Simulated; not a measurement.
# Ti12, r2SCAN +U: a self-consistent calculation at fixed positions

Program: an electronic-structure code (development build), plane waves with its own PAW datasets. The cell is a slab in vacuum. It was generated, and needn't be a real material.

## Input

Lengths are in Å, energies in eV and positions fractional. Keys for the starting density, mixing and convergence are left out.

```yaml
crystal:
  lattice:
    - [4.587654, 0.0, 0.0]
    - [-0.151908, -4.914051, 0.0]
    - [0.0, 0.0, 23.092468]
  atoms:
    - { symbol: Ti, position: [0.268523, 0.5812, 0.035276] }
    - { symbol: Ti, position: [0.208101, 0.086676, 0.098915] }
    - { symbol: Ti, position: [0.325574, 0.551779, 0.155431] }
    - { symbol: Ti, position: [0.345516, 0.064844, 0.228119] }
    - { symbol: Ti, position: [0.308045, 0.551876, 0.283071] }
    - { symbol: Ti, position: [0.330272, 0.039523, 0.351231] }
    - { symbol: Ti, position: [0.702559, 0.887759, 0.027692] }
    - { symbol: Ti, position: [0.780552, 0.390983, 0.094848] }
    - { symbol: Ti, position: [0.732883, 0.899034, 0.165046] }
    - { symbol: Ti, position: [0.84508, 0.38128, 0.223569] }
    - { symbol: Ti, position: [0.817753, 0.889977, 0.299487] }
    - { symbol: Ti, position: [0.860254, 0.414446, 0.353747] }
kpoints:
  mp_grid: { grid: [4, 4, 1], shift: [0.5, 0.0, 0.0] }
magnetization:
  spin_polarized: false
scf:
  occupations: { method: fermi_dirac, width: 0.0119 }
  lower_state_search: "off"
hamiltonian:
  pseudopotentials: { kind: paw }
  xc: r2scan
  hubbard:
    projectors: all-electron-ortho-atomic
    sites: [{ species: Ti, l: d, u: 6.32, j: 0.76 }]
basis:
  ecutwfc: 500
```

## Result

- Free energy: -29981.1313 eV per cell, -2498.4276 eV per atom (its zero depends on the PAW datasets)
- Energy extrapolated to zero smearing: -29981.1312 eV per cell
- Valence electrons: 144
- k-points at the start of the run: 8
- Spin: not polarised

Electrons near each atom are the smooth valence density's integral over a sphere (radii in Å: Ti 1.40). The spheres may overlap, only waves up to 11 Å⁻¹ are summed, and the values aren't ionic charges.

| Atom | Electrons |
|---|---|
| Ti 1 | 10.83 |
| Ti 2 | 10.97 |
| Ti 3 | 11.04 |
| Ti 4 | 11.03 |
| Ti 5 | 11.00 |
| Ti 6 | 10.78 |
| Ti 7 | 10.74 |
| Ti 8 | 11.00 |
| Ti 9 | 11.03 |
| Ti 10 | 10.98 |
| Ti 11 | 10.97 |
| Ti 12 | 10.71 |

Eigenvalues of the Hubbard occupation matrices (for one spin):

- Ti 1 3d: 0.05 0.06 0.10 0.51 0.69
- Ti 2 3d: 0.08 0.09 0.18 0.43 0.66
- Ti 3 3d: 0.11 0.15 0.21 0.39 0.60
- Ti 4 3d: 0.11 0.16 0.25 0.40 0.55
- Ti 5 3d: 0.10 0.13 0.16 0.46 0.62
- Ti 6 3d: 0.05 0.07 0.09 0.46 0.75
- Ti 7 3d: 0.04 0.04 0.07 0.52 0.74
- Ti 8 3d: 0.09 0.13 0.16 0.50 0.58
- Ti 9 3d: 0.07 0.08 0.23 0.46 0.61
- Ti 10 3d: 0.11 0.13 0.16 0.48 0.57
- Ti 11 3d: 0.08 0.10 0.17 0.54 0.57
- Ti 12 3d: 0.04 0.07 0.09 0.34 0.81

Long-wave Fourier components of the smooth valence density, as its integral over the cell times exp(-iG·r), in electrons:

| h k l | d, Å | Re | Im |
|---|---|---|---|
| 0 0 1 | 23.093 | 38.7 | -104 |
| 0 0 2 | 11.546 | -29.0 | -24.7 |
| 0 0 3 | 7.697 | 16.9 | -8.65 |
| 0 0 4 | 5.773 | -4.38 | -28.8 |
| 0 1 0 | 4.914 | -0.60 | 0.23 |
| 0 1 1 | 4.806 | -6.45 | 6.38 |
| 0 1 -1 | 4.806 | 1.30 | 6.37 |
| 0 0 5 | 4.619 | -6.10 | 0.25 |
| 1 0 0 | 4.585 | -2.96 | -0.46 |
| 0 1 2 | 4.522 | -0.64 | 9.55 |
| 0 1 -2 | 4.522 | -1.74 | 2.88 |
| 1 0 1 | 4.498 | -5.31 | 1.26 |
| 1 0 -1 | 4.498 | -3.67 | -1.21 |
| 1 0 2 | 4.262 | -0.77 | 5.05 |

A later search on this cell and these settings reached a lower state, so the state above isn't the ground state.
